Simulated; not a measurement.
# H2Si2Ga2Ca2LiCo2Ge, a composed functional: a self-consistent calculation at fixed positions

Program: an electronic-structure code (development build), plane waves with its own PAW datasets. The cell is a stack of two films. It was generated, and needn't be a real material.

## Input

Lengths are in Å, energies in eV and positions fractional. Keys for the starting density, mixing and convergence are left out.

```yaml
crystal:
  lattice:
    - [3.97419, -0.016403, -0.028743]
    - [-0.988024, -3.795551, 0.057593]
    - [-0.088622, -0.166466, 12.409847]
  atoms:
    - { symbol: H, position: [0.887625, 0.03562, 0.068313], spin: 0.0 }
    - { symbol: H, position: [0.888813, 0.042986, 0.428575], spin: 0.0 }
    - { symbol: Si, position: [0.221949, 0.706372, 0.250811], spin: 0.0 }
    - { symbol: Si, position: [0.221651, 0.710791, 0.611094], spin: 0.0 }
    - { symbol: Ga, position: [0.887779, 0.039307, 0.295003], spin: 0.0 }
    - { symbol: Ga, position: [0.893405, 0.040614, 0.654157], spin: 0.0 }
    - { symbol: Ca, position: [0.551526, 0.37215, 0.092788], spin: 0.0 }
    - { symbol: Ca, position: [0.551869, 0.372619, 0.455392], spin: 0.0 }
    - { symbol: Li, position: [0.799115, 0.733009, 0.805934], spin: 0.0 }
    - { symbol: Co, position: [0.289302, 0.72908, 0.924679], spin: 3.0 }
    - { symbol: Co, position: [0.800465, 0.23228, 0.924648], spin: 3.0 }
    - { symbol: Ge, position: [0.300955, 0.232152, 0.805122], spin: 0.0 }
kpoints:
  mp_grid: { grid: [5, 5, 2], shift: [0.5, 0.5, 0.0] }
magnetization:
  spin_polarized: true
scf:
  occupations: { method: fermi_dirac }
hamiltonian:
  pseudopotentials: { kind: paw }
  xc: { exchange: rpw86, correlation: pbe }
basis:
  ecutwfc: 420
```

## Result

- Free energy: -27461.1172 eV per cell, -2288.4264 eV per atom (its zero depends on the PAW datasets)
- Energy extrapolated to zero smearing: -27461.0172 eV per cell
- Valence electrons: 107
- k-points at the start of the run: 26
- Spin: collinear
- Total spin moment of the cell: about 2.1 μB

Electrons near each atom are the smooth valence density's integral over a sphere (radii in Å: H 0.66, Si 1.40, Ga 1.40, Ca 1.40, Li 1.40, Co 1.39, Ge 1.40). The spheres may overlap, only waves up to 11 Å⁻¹ are summed, and the values aren't ionic charges. The spin moments are the program's own, from other spheres that don't overlap.

| Atom | Electrons | Spin moment, μB |
|---|---|---|
| H 1 | 0.62 | 0.02 |
| H 2 | 0.70 | 0.00 |
| Si 3 | 3.44 | 0.01 |
| Si 4 | 3.45 | 0.00 |
| Ga 5 | 12.40 | 0.00 |
| Ga 6 | 12.39 | 0.00 |
| Ca 7 | 8.63 | -0.02 |
| Ca 8 | 8.50 | 0.00 |
| Li 9 | 3.48 | -0.02 |
| Co 10 | 16.62 | 1.32 |
| Co 11 | 16.74 | 0.94 |
| Ge 12 | 13.18 | -0.03 |

Long-wave Fourier components of the smooth valence density, as its integral over the cell times exp(-iG·r), in electrons:

| h k l | d, Å | Re | Im |
|---|---|---|---|
| 0 0 1 | 12.406 | 20.5 | 18.9 |
| 0 0 2 | 6.203 | 1.68 | 24.4 |
| 0 0 3 | 4.135 | 5.92 | 21.2 |
| 1 0 0 | 3.850 | 3.19 | 6.00 |
| 0 1 0 | 3.799 | 11.8 | -20.1 |
| 1 0 -1 | 3.685 | -16.6 | -8.71 |
| 1 0 1 | 3.670 | 4.21 | -5.74 |
| 0 1 1 | 3.660 | -2.87 | 1.21 |
| 0 1 -1 | 3.605 | -11.6 | -4.19 |
| 1 0 -2 | 3.282 | -19.6 | 4.72 |
| 0 1 2 | 3.279 | -12.1 | 0.96 |
| 1 0 2 | 3.261 | -6.11 | 0.68 |
| 0 1 -2 | 3.201 | -19.5 | 3.68 |
| 1 -1 0 | 3.118 | 1.43 | 11.1 |

This state isn't known to be the ground state.
